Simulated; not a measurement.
# MoSi2, a composed functional: a self-consistent calculation at fixed positions

Program: an electronic-structure code (development build), plane waves with its own PAW datasets. The cell is a known structure type with other elements put in, then strained and with its atoms displaced. It was generated, and needn't be a real material.

## Input

Lengths are in Å, energies in eV and positions fractional. Keys for the starting density, mixing and convergence are left out.

```yaml
crystal:
  lattice:
    - [1.749005, 2.999079, -0.015551]
    - [-1.760468, 3.005697, 0.017348]
    - [-0.033072, 0.001043, 3.515857]
  atoms:
    - { symbol: Mo, position: [0.065243, 0.884151, 0.997933] }
    - { symbol: Si, position: [0.368772, 0.247536, 0.551832] }
    - { symbol: Si, position: [0.686415, 0.711661, 0.448489] }
kpoints:
  mp_grid: { grid: [6, 6, 5], shift: [0.5, 0.0, 0.5] }
magnetization:
  spin_polarized: false
scf:
  occupations: { method: gaussian, width: 0.2422 }
  lower_state_search: "off"
hamiltonian:
  pseudopotentials: { kind: paw }
  xc:
    exchange: { pbe: { weight: 1.0, kappa: 0.676, mu: 0.1434 } }
    correlation: pbesol
basis:
  ecutwfc: 420
```

## Result

- Free energy: -6152.9431 eV per cell, -2050.9810 eV per atom (its zero depends on the PAW datasets)
- Energy extrapolated to zero smearing: -6152.8977 eV per cell
- Valence electrons: 22
- k-points at the start of the run: 90
- Spin: not polarised

Electrons near each atom are the smooth valence density's integral over a sphere (radii in Å: Mo 1.40, Si 1.40). The spheres may overlap, only waves up to 11 Å⁻¹ are summed, and the values aren't ionic charges.

| Atom | Electrons |
|---|---|
| Mo 1 | 13.07 |
| Si 2 | 4.88 |
| Si 3 | 5.03 |

Long-wave Fourier components of the smooth valence density, as its integral over the cell times exp(-iG·r), in electrons:

| h k l | d, Å | Re | Im |
|---|---|---|---|
| 0 0 1 | 3.515 | 5.83 | 0.11 |
| 0 1 0 | 3.035 | 5.72 | 5.30 |
| 1 0 0 | 3.025 | 5.87 | -2.90 |
| 1 1 0 | 3.002 | 5.48 | 2.57 |
| 0 1 1 | 2.316 | 4.28 | 3.77 |
| 1 0 -1 | 2.311 | 5.31 | -2.33 |
| 1 1 1 | 2.284 | 5.66 | 1.77 |
| 1 1 -1 | 2.282 | 5.92 | 1.59 |
| 0 1 -1 | 2.279 | 3.79 | 3.54 |
| 1 0 1 | 2.275 | 5.58 | -2.19 |
| 0 0 2 | 1.758 | 3.19 | 0.09 |
| 1 -1 0 | 1.754 | 0.96 | -2.87 |
| 1 2 0 | 1.742 | 1.27 | 2.76 |
| 2 1 0 | 1.736 | 2.96 | -0.25 |

This state isn't known to be the ground state.
